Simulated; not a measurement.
# Ti10Rh2Sb4, r2SCAN: a self-consistent calculation at fixed positions

Program: an electronic-structure code (development build), plane waves with its own PAW datasets. The cell is a slab in vacuum. It was generated, and needn't be a real material.

## Input

Lengths are in Å, energies in eV and positions fractional. Keys for the starting density, mixing and convergence are left out.

```yaml
crystal:
  lattice:
    - [5.449505, 0.0, 0.0]
    - [2.690067, 7.523875, 0.0]
    - [0.0, 0.0, 15.530202]
  atoms:
    - { symbol: Ti, position: [0.353667, 0.845617, 0.414906] }
    - { symbol: Ti, position: [0.45197, 0.721922, 0.223818] }
    - { symbol: Ti, position: [0.235624, 0.135302, 0.173608] }
    - { symbol: Ti, position: [0.152348, 0.263624, 0.365255] }
    - { symbol: Ti, position: [0.609263, 0.287557, 0.237112] }
    - { symbol: Ti, position: [0.842035, 0.883983, 0.158422] }
    - { symbol: Ti, position: [0.908338, 0.734068, 0.356925] }
    - { symbol: Ti, position: [0.71172, 0.171181, 0.431131] }
    - { symbol: Ti, position: [0.290042, 0.504783, 0.054493] }
    - { symbol: Ti, position: [0.765435, 0.500025, 0.051844] }
    - { symbol: Rh, position: [0.521637, 0.999342, 0.286456] }
    - { symbol: Rh, position: [0.035312, 0.011608, 0.295124] }
    - { symbol: Sb, position: [0.052649, 0.490243, 0.214139] }
    - { symbol: Sb, position: [0.697998, 0.173134, 0.047267] }
    - { symbol: Sb, position: [0.536453, 0.505057, 0.384731] }
    - { symbol: Sb, position: [0.379808, 0.861157, 0.05452] }
kpoints:
  mp_grid: { grid: [4, 3, 1], shift: [0.5, 0.0, 0.0] }
magnetization:
  spin_polarized: false
scf:
  occupations: { method: fermi_dirac, width: 0.0151 }
  lower_state_search: "off"
hamiltonian:
  pseudopotentials: { kind: paw }
  xc: r2scan
basis:
  ecutwfc: 500
```

## Result

- Free energy: -63869.4236 eV per cell, -3991.8390 eV per atom (its zero depends on the PAW datasets)
- Energy extrapolated to zero smearing: -63869.4151 eV per cell
- Valence electrons: 214
- k-points at the start of the run: 6
- Spin: not polarised

Electrons near each atom are the smooth valence density's integral over a sphere (radii in Å: Ti 1.40, Rh 1.40, Sb 1.40). The spheres may overlap, only waves up to 11 Å⁻¹ are summed, and the values aren't ionic charges.

| Atom | Electrons |
|---|---|
| Ti 1 | 10.77 |
| Ti 2 | 10.72 |
| Ti 3 | 11.00 |
| Ti 4 | 10.72 |
| Ti 5 | 10.75 |
| Ti 6 | 10.71 |
| Ti 7 | 10.65 |
| Ti 8 | 10.63 |
| Ti 9 | 10.72 |
| Ti 10 | 10.73 |
| Rh 11 | 16.66 |
| Rh 12 | 16.53 |
| Sb 13 | 13.30 |
| Sb 14 | 13.19 |
| Sb 15 | 13.33 |
| Sb 16 | 13.18 |

Long-wave Fourier components of the smooth valence density, as its integral over the cell times exp(-iG·r), in electrons:

| h k l | d, Å | Re | Im |
|---|---|---|---|
| 0 0 1 | 15.530 | 12.7 | -146 |
| 0 0 2 | 7.765 | -22.6 | 8.41 |
| 0 1 0 | 7.524 | 17.9 | -4.17 |
| 0 1 1 | 6.771 | -9.99 | -17.2 |
| 0 1 -1 | 6.771 | -6.57 | 18.9 |
| 0 1 2 | 5.404 | -16.1 | 6.55 |
| 0 1 -2 | 5.404 | -18.3 | -8.14 |
| 0 0 3 | 5.177 | 32.2 | -27.8 |
| 1 0 0 | 5.131 | -20.1 | 1.79 |
| 1 1 0 | 5.116 | 10.2 | -6.18 |
| 1 0 1 | 4.872 | -6.16 | 7.61 |
| 1 0 -1 | 4.872 | -0.50 | -5.51 |
| 1 1 1 | 4.859 | -6.88 | 4.39 |
| 1 1 -1 | 4.859 | -0.72 | -0.41 |

This state isn't known to be the ground state.
